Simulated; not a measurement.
# CaAu2Bi2, PBE: a self-consistent calculation at fixed positions

Program: an electronic-structure code (development build), plane waves with its own PAW datasets. The cell is a known structure type with other elements put in, at an estimated volume. It was generated, and needn't be a real material.

## Input

Lengths are in Å, energies in eV and positions fractional. Keys for the starting density, mixing and convergence are left out.

```yaml
crystal:
  lattice:
    - [0.0, 4.869524, 0.0]
    - [4.869524, 0.0, 0.0]
    - [2.434762, 2.434762, -5.622487]
  atoms:
    - { symbol: Ca, position: [0.0, 0.0, 0.0] }
    - { symbol: Au, position: [0.75, 0.25, 0.5] }
    - { symbol: Au, position: [0.25, 0.75, 0.5] }
    - { symbol: Bi, position: [0.379, 0.379, 0.242] }
    - { symbol: Bi, position: [0.621, 0.621, 0.758] }
kpoints:
  mp_grid: { grid: [4, 4, 3], shift: [0.0, 0.0, 0.0] }
magnetization:
  spin_polarized: false
scf:
  occupations: { method: gaussian, width: 0.1401 }
  lower_state_search: "off"
hamiltonian:
  pseudopotentials: { kind: paw }
  xc: pbe
basis:
  ecutwfc: 420
```

## Result

- Free energy: -52909.2183 eV per cell, -10581.8437 eV per atom (its zero depends on the PAW datasets)
- Energy extrapolated to zero smearing: -52909.2090 eV per cell
- Valence electrons: 78
- k-points at the start of the run: 17
- Spin: not polarised

Electrons near each atom are the smooth valence density's integral over a sphere (radii in Å: Ca 1.40, Au 1.40, Bi 1.40). The spheres may overlap, only waves up to 11 Å⁻¹ are summed, and the values aren't ionic charges.

| Atom | Electrons |
|---|---|
| Ca 1 | 8.29 |
| Au 2 | 17.87 |
| Au 3 | 17.87 |
| Bi 4 | 12.99 |
| Bi 5 | 12.99 |

Long-wave Fourier components of the smooth valence density, as its integral over the cell times exp(-iG·r), in electrons:

| h k l | d, Å | Re | Im |
|---|---|---|---|
| 0 0 1 | 5.622 | -23.6 | 0.00 |
| 0 1 0 | 4.468 | -8.62 | 0.00 |
| 1 0 0 | 4.468 | -8.62 | 0.00 |
| 0 1 1 | 4.468 | -8.62 | 0.00 |
| 1 0 1 | 4.468 | -8.62 | 0.00 |
| 1 1 1 | 3.443 | -2.05 | 0.00 |
| 1 -1 0 | 3.443 | -2.05 | 0.00 |
| 0 1 -1 | 2.970 | 15.6 | 0.00 |
| 1 0 -1 | 2.970 | 15.6 | 0.00 |
| 0 1 2 | 2.970 | 15.6 | 0.00 |
| 1 0 2 | 2.970 | 15.6 | 0.00 |
| 1 1 0 | 2.936 | 29.2 | 0.00 |
| 1 1 2 | 2.936 | 29.2 | 0.00 |
| 1 -1 1 | 2.936 | 29.2 | 0.00 |

This state isn't known to be the ground state.
